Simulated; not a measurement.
# Sm2Cd2, r2SCAN: a self-consistent calculation at fixed positions

Program: an electronic-structure code (development build), plane waves with its own PAW datasets. The cell matches entry 1524195 of the Crystallography Open Database, at 0.994 times its volume per atom.

## Input

Lengths are in Å, energies in eV and positions fractional. Keys for the starting density, mixing and convergence are left out.

```yaml
crystal:
  lattice:
    - [3.79291782, 0.0, 3.79291782]
    - [0.0, 3.79291782, 0.0]
    - [3.79291782, 0.0, -3.79291782]
  atoms:
    - { symbol: Sm, position: [0.0, 0.5, 0.5] }
    - { symbol: Sm, position: [0.5, 0.5, 0.0] }
    - { symbol: Cd, position: [0.0, 0.0, 0.0] }
    - { symbol: Cd, position: [0.5, 0.0, 0.5] }
  symmetry: { detect: false, time_reversal: true }
kpoints:
  mp_grid: { grid: [4, 5, 4], shift: [0.0, 0.0, 0.0] }
magnetization:
  spin_polarized: true
scf:
  occupations: { method: fermi_dirac }
  lower_state_search: "off"
hamiltonian:
  pseudopotentials: { kind: paw }
  xc: r2scan
basis:
  ecutwfc: 500
```

## Result

- Free energy: -33054.4050 eV per cell, -8263.6012 eV per atom (its zero depends on the PAW datasets)
- Energy extrapolated to zero smearing: -33054.3104 eV per cell
- Valence electrons: 72
- k-points at the start of the run: 42
- Spin: collinear
- Total spin moment of the cell: about 0.0 μB

Electrons near each atom are the smooth valence density's integral over a sphere (radii in Å: Sm 1.40, Cd 1.40). The spheres may overlap, only waves up to 11 Å⁻¹ are summed, and the values aren't ionic charges. The spin moments are the program's own, from other spheres that don't overlap.

| Atom | Electrons | Spin moment, μB |
|---|---|---|
| Sm 1 | 13.74 | -5.80 |
| Sm 2 | 13.74 | 5.80 |
| Cd 3 | 18.84 | 0.00 |
| Cd 4 | 18.84 | 0.00 |

Long-wave Fourier components of the smooth valence density, as its integral over the cell times exp(-iG·r), in electrons:

| h k l | d, Å | Re | Im |
|---|---|---|---|
| 1 0 -1 | 3.793 | 9.79 | 0.00 |
| 0 1 0 | 3.793 | 9.80 | 0.00 |
| 1 0 1 | 3.793 | 9.77 | 0.00 |
| 0 0 2 | 2.682 | 40.3 | 0.00 |
| 1 1 -1 | 2.682 | 40.3 | 0.00 |
| 1 -1 -1 | 2.682 | 40.3 | 0.00 |
| 1 1 1 | 2.682 | 40.3 | 0.00 |
| 1 -1 1 | 2.682 | 40.3 | 0.00 |
| 2 0 0 | 2.682 | 40.3 | 0.00 |
| 0 1 2 | 2.190 | 8.11 | 0.00 |
| 0 1 -2 | 2.190 | 8.11 | 0.00 |
| 2 1 0 | 2.190 | 8.11 | 0.00 |
| 2 -1 0 | 2.190 | 8.11 | 0.00 |
| 2 0 -2 | 1.897 | 26.7 | 0.00 |

This state isn't known to be the ground state. An open f shell has many self-consistent states, and a run often ends in a higher one.
